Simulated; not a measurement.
# EuTi, PBE: a self-consistent calculation at fixed positions

Program: an electronic-structure code (development build), plane waves with its own PAW datasets. The cell is a known structure type with other elements put in, then strained and with its atoms displaced. It was generated, and needn't be a real material.

## Input

Lengths are in Å, energies in eV and positions fractional. Keys for the starting density, mixing and convergence are left out.

```yaml
crystal:
  lattice:
    - [0.017844, 2.907104, 2.99666]
    - [3.093766, -0.023558, 3.038062]
    - [3.024744, 2.879484, 0.045465]
  atoms:
    - { symbol: Eu, position: [0.02381, 0.998485, 0.952779] }
    - { symbol: Ti, position: [0.471671, 0.524083, 0.52844] }
kpoints:
  mp_grid: { grid: [5, 5, 5], shift: [0.0, 0.0, 0.0] }
magnetization:
  spin_polarized: false
scf:
  occupations: { method: fermi_dirac }
  lower_state_search: "off"
hamiltonian:
  pseudopotentials: { kind: paw }
  xc: pbe
basis:
  ecutwfc: 420
```

## Result

- Free energy: -11257.7699 eV per cell, -5628.8850 eV per atom (its zero depends on the PAW datasets)
- Energy extrapolated to zero smearing: -11257.3919 eV per cell
- Valence electrons: 29
- k-points at the start of the run: 63
- Spin: not polarised

Electrons near each atom are the smooth valence density's integral over a sphere (radii in Å: Eu 1.40, Ti 1.40). The spheres may overlap, only waves up to 11 Å⁻¹ are summed, and the values aren't ionic charges.

| Atom | Electrons |
|---|---|
| Eu 1 | 14.92 |
| Ti 2 | 10.79 |

Long-wave Fourier components of the smooth valence density, as its integral over the cell times exp(-iG·r), in electrons:

| h k l | d, Å | Re | Im |
|---|---|---|---|
| 0 1 0 | 3.493 | 2.85 | 1.33 |
| 1 1 1 | 3.456 | 2.69 | 2.91 |
| 1 0 0 | 3.432 | 2.72 | -3.02 |
| 0 0 1 | 3.389 | 2.34 | 4.53 |
| 0 1 1 | 3.049 | 16.2 | 0.55 |
| 1 1 0 | 2.994 | 16.7 | -1.14 |
| 1 0 1 | 2.905 | 16.2 | 1.35 |
| 1 2 1 | 2.167 | 11.7 | -0.49 |
| 1 -1 0 | 2.122 | 11.3 | 0.65 |
| 1 0 -1 | 2.106 | 10.7 | -0.96 |
| 2 1 1 | 2.087 | 11.5 | 0.18 |
| 1 1 2 | 2.085 | 10.5 | 1.12 |
| 0 1 -1 | 2.083 | 11.2 | -1.65 |
| 0 2 1 | 1.851 | 1.00 | 3.62 |

This state isn't known to be the ground state.
